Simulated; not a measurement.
# YbZnP, PBE: a self-consistent calculation at fixed positions

Program: an electronic-structure code (development build), plane waves with its own PAW datasets. The cell is a known structure type with other elements put in, then strained and with its atoms displaced. It was generated, and needn't be a real material.

## Input

Lengths are in Å, energies in eV and positions fractional. Keys for the starting density, mixing and convergence are left out.

```yaml
crystal:
  lattice:
    - [-0.074468, 3.280459, 3.177186]
    - [3.180498, 0.01504, 3.087679]
    - [3.132798, 3.143252, 0.06274]
  atoms:
    - { symbol: Yb, position: [0.668206, 0.747981, 0.750555] }
    - { symbol: Zn, position: [0.247753, 0.222713, 0.281454] }
    - { symbol: P, position: [0.012528, 0.965851, 0.028682] }
kpoints:
  mp_grid: { grid: [5, 5, 5], shift: [0.0, 0.0, 0.0] }
magnetization:
  spin_polarized: false
scf:
  occupations: { method: gaussian, width: 0.0175 }
  lower_state_search: "off"
hamiltonian:
  pseudopotentials: { kind: paw }
  xc: pbe
basis:
  ecutwfc: 420
```

## Result

- Free energy: -17870.7338 eV per cell, -5956.9113 eV per atom (its zero depends on the PAW datasets)
- Energy extrapolated to zero smearing: -17870.7335 eV per cell
- Valence electrons: 41
- k-points at the start of the run: 63
- Spin: not polarised

Electrons near each atom are the smooth valence density's integral over a sphere (radii in Å: Yb 1.40, Zn 1.40, P 1.39). The spheres may overlap, only waves up to 11 Å⁻¹ are summed, and the values aren't ionic charges.

| Atom | Electrons |
|---|---|
| Yb 1 | 22.23 |
| Zn 2 | 11.18 |
| P 3 | 4.61 |

Long-wave Fourier components of the smooth valence density, as its integral over the cell times exp(-iG·r), in electrons:

| h k l | d, Å | Re | Im |
|---|---|---|---|
| 1 0 0 | 3.770 | -6.35 | 6.43 |
| 1 1 1 | 3.657 | 11.8 | -6.65 |
| 0 1 0 | 3.629 | 3.85 | 9.61 |
| 0 0 1 | 3.560 | 0.69 | 8.54 |
| 1 0 1 | 3.200 | -21.4 | -7.32 |
| 0 1 1 | 3.192 | -23.7 | 0.12 |
| 1 1 0 | 3.098 | -21.0 | -9.73 |
| 1 -1 0 | 2.304 | 19.7 | 5.20 |
| 2 1 1 | 2.281 | 14.6 | 11.6 |
| 1 0 -1 | 2.231 | 18.8 | 8.05 |
| 1 1 2 | 2.218 | 18.8 | 4.96 |
| 1 2 1 | 2.215 | 18.8 | 7.96 |
| 0 1 -1 | 2.174 | 19.8 | 2.89 |
| 2 0 1 | 1.972 | 11.3 | -0.05 |

This state isn't known to be the ground state.
